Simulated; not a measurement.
# CrCl3K, LDA with spin-orbit coupling: a self-consistent calculation at fixed positions

Program: an electronic-structure code (development build), plane waves with its own PAW datasets. The cell is a known structure type with other elements put in, at an estimated volume. It was generated, and needn't be a real material.

## Input

Lengths are in Å, energies in eV and positions fractional. Keys for the starting density, mixing and convergence are left out.

```yaml
crystal:
  lattice:
    - [4.74334473, 0.0, 0.0]
    - [0.0, 4.74334473, 0.0]
    - [0.0, 0.0, 4.74334473]
  atoms:
    - { symbol: Cr, position: [0.5, 0.5, 0.5], spin: 3, spin_axis: [0.0, 0.0, 1.0] }
    - { symbol: Cl, position: [0.5, 0.5, 0.0] }
    - { symbol: Cl, position: [0.0, 0.5, 0.5] }
    - { symbol: Cl, position: [0.5, 0.0, 0.5] }
    - { symbol: K, position: [0.0, 0.0, 0.0] }
kpoints:
  mp_grid: { grid: [4, 4, 4], shift: [0.5, 0.5, 0.5] }
magnetization:
  noncollinear: true
  spin_orbit: true
scf:
  occupations: { method: fermi_dirac }
hamiltonian:
  pseudopotentials: { kind: paw_fr }
  xc: lda
basis:
  ecutwfc: 420
```

## Result

- Free energy: -7958.1384 eV per cell, -1591.6277 eV per atom (its zero depends on the PAW datasets)
- Energy extrapolated to zero smearing: -7958.1299 eV per cell
- Valence electrons: 44
- k-points at the start of the run: 6
- Spin: spinor wavefunctions
- Total spin moment of the cell: about (0.0, 0.0, 4.0) μB

Electrons near each atom are the smooth valence density's integral over a sphere (radii in Å: Cr 1.40, Cl 1.28, K 1.40). The spheres may overlap, only waves up to 11 Å⁻¹ are summed, and the values aren't ionic charges. The spin moments are the program's own, under a smooth weight round each atom that overlaps its neighbours', so an atom can show some of a neighbour's spin and they needn't add up to the total.

| Atom | Electrons | Spin moment (x, y, z), μB |
|---|---|---|
| Cr 1 | 13.43 | 0.00, 0.00, 3.24 |
| Cl 2 | 6.29 | 0.00, 0.00, 0.12 |
| Cl 3 | 6.29 | 0.00, 0.00, 0.12 |
| Cl 4 | 6.29 | 0.00, 0.00, 0.12 |
| K 5 | 7.80 | 0.00, 0.00, 0.00 |

Long-wave Fourier components of the smooth valence density, as its integral over the cell times exp(-iG·r), in electrons:

| h k l | d, Å | Re | Im |
|---|---|---|---|
| 0 0 1 | 4.743 | -10.1 | 0.00 |
| 0 1 0 | 4.743 | -10.1 | 0.00 |
| 1 0 0 | 4.743 | -10.1 | 0.00 |
| 0 1 1 | 3.354 | 11.4 | 0.00 |
| 0 1 -1 | 3.354 | 11.4 | 0.00 |
| 1 0 1 | 3.354 | 11.4 | 0.00 |
| 1 0 -1 | 3.354 | 11.4 | 0.00 |
| 1 1 0 | 3.354 | 11.4 | 0.00 |
| 1 -1 0 | 3.354 | 11.4 | 0.00 |
| 1 1 1 | 2.739 | 4.88 | 0.00 |
| 1 1 -1 | 2.739 | 4.88 | 0.00 |
| 1 -1 1 | 2.739 | 4.88 | 0.00 |
| 1 -1 -1 | 2.739 | 4.88 | 0.00 |
| 0 0 2 | 2.372 | 18.6 | 0.00 |

This state isn't known to be the ground state.
